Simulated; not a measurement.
# N2Br2H8, a composed functional: a self-consistent calculation at fixed positions

Program: an electronic-structure code (development build), plane waves with its own PAW datasets. The cell is a known structure type with other elements put in, at an estimated volume, with no exact symmetry. It was generated, and needn't be a real material.

## Input

Lengths are in Å, energies in eV and positions fractional. Keys for the starting density, mixing and convergence are left out.

```yaml
crystal:
  lattice:
    - [5.9683669, 6.27e-05, 0.00012439]
    - [6.27e-05, 5.96874109, -0.00063816]
    - [8.9e-05, -0.00045308, 4.23783932]
  atoms:
    - { symbol: "N", position: [0.993962, 0.983928, 0.999556] }
    - { symbol: "N", position: [0.500919, 0.499627, 0.965323] }
    - { symbol: Br, position: [0.017129, 0.504814, 0.478035] }
    - { symbol: Br, position: [0.503113, 0.008159, 0.535495] }
    - { symbol: H, position: [0.000523, 0.152252, 0.177295] }
    - { symbol: H, position: [0.340904, 0.513317, 0.118972] }
    - { symbol: H, position: [0.019924, 0.84401, 0.174555] }
    - { symbol: H, position: [0.656976, 0.503888, 0.149663] }
    - { symbol: H, position: [0.493221, 0.360953, 0.853107] }
    - { symbol: H, position: [0.847934, 0.992373, 0.877018] }
    - { symbol: H, position: [0.48917, 0.629301, 0.890473] }
    - { symbol: H, position: [0.154708, 0.992259, 0.842884] }
kpoints:
  mp_grid: { grid: [3, 3, 4], shift: [0.5, 0.5, 0.0] }
magnetization:
  spin_polarized: false
scf:
  occupations: { method: fermi_dirac }
  lower_state_search: "off"
hamiltonian:
  pseudopotentials: { kind: paw }
  xc: { exchange: r2scan, correlation: pbe }
total_charge: -2
basis:
  ecutwfc: 500
```

## Result

- Free energy: -6476.2661 eV per cell, -539.6888 eV per atom (its zero depends on the PAW datasets)
- Energy extrapolated to zero smearing: -6476.2100 eV per cell
- Valence electrons: 34
- k-points at the start of the run: 19
- Spin: not polarised

Electrons near each atom are the smooth valence density's integral over a sphere (radii in Å: N 1.02, Br 1.40, H 0.66). The spheres may overlap, only waves up to 11 Å⁻¹ are summed, and the values aren't ionic charges.

| Atom | Electrons |
|---|---|
| N 1 | 5.37 |
| N 2 | 5.74 |
| Br 3 | 6.20 |
| Br 4 | 6.22 |
| H 5 | 0.66 |
| H 6 | 0.75 |
| H 7 | 0.78 |
| H 8 | 0.69 |
| H 9 | 1.08 |
| H 10 | 0.96 |
| H 11 | 1.38 |
| H 12 | 0.74 |

Long-wave Fourier components of the smooth valence density, as its integral over the cell times exp(-iG·r), in electrons:

| h k l | d, Å | Re | Im |
|---|---|---|---|
| 0 1 0 | 5.969 | -0.24 | 0.46 |
| 1 0 0 | 5.968 | 0.11 | -0.50 |
| 0 0 1 | 4.238 | 2.47 | 0.97 |
| 1 1 0 | 4.220 | 2.55 | 1.44 |
| 1 -1 0 | 4.220 | 2.28 | -0.11 |
| 0 1 -1 | 3.456 | -0.32 | -0.59 |
| 1 0 1 | 3.455 | -0.05 | -2.65 |
| 1 0 -1 | 3.455 | -0.36 | 3.46 |
| 0 1 1 | 3.455 | -0.20 | 1.79 |
| 1 -1 1 | 2.991 | 14.1 | 0.35 |
| 1 1 -1 | 2.991 | 14.3 | -0.48 |
| 1 1 1 | 2.990 | 13.8 | 0.35 |
| 1 -1 -1 | 2.990 | 13.8 | -0.69 |
| 0 2 0 | 2.984 | 14.3 | 0.11 |

This state isn't known to be the ground state.
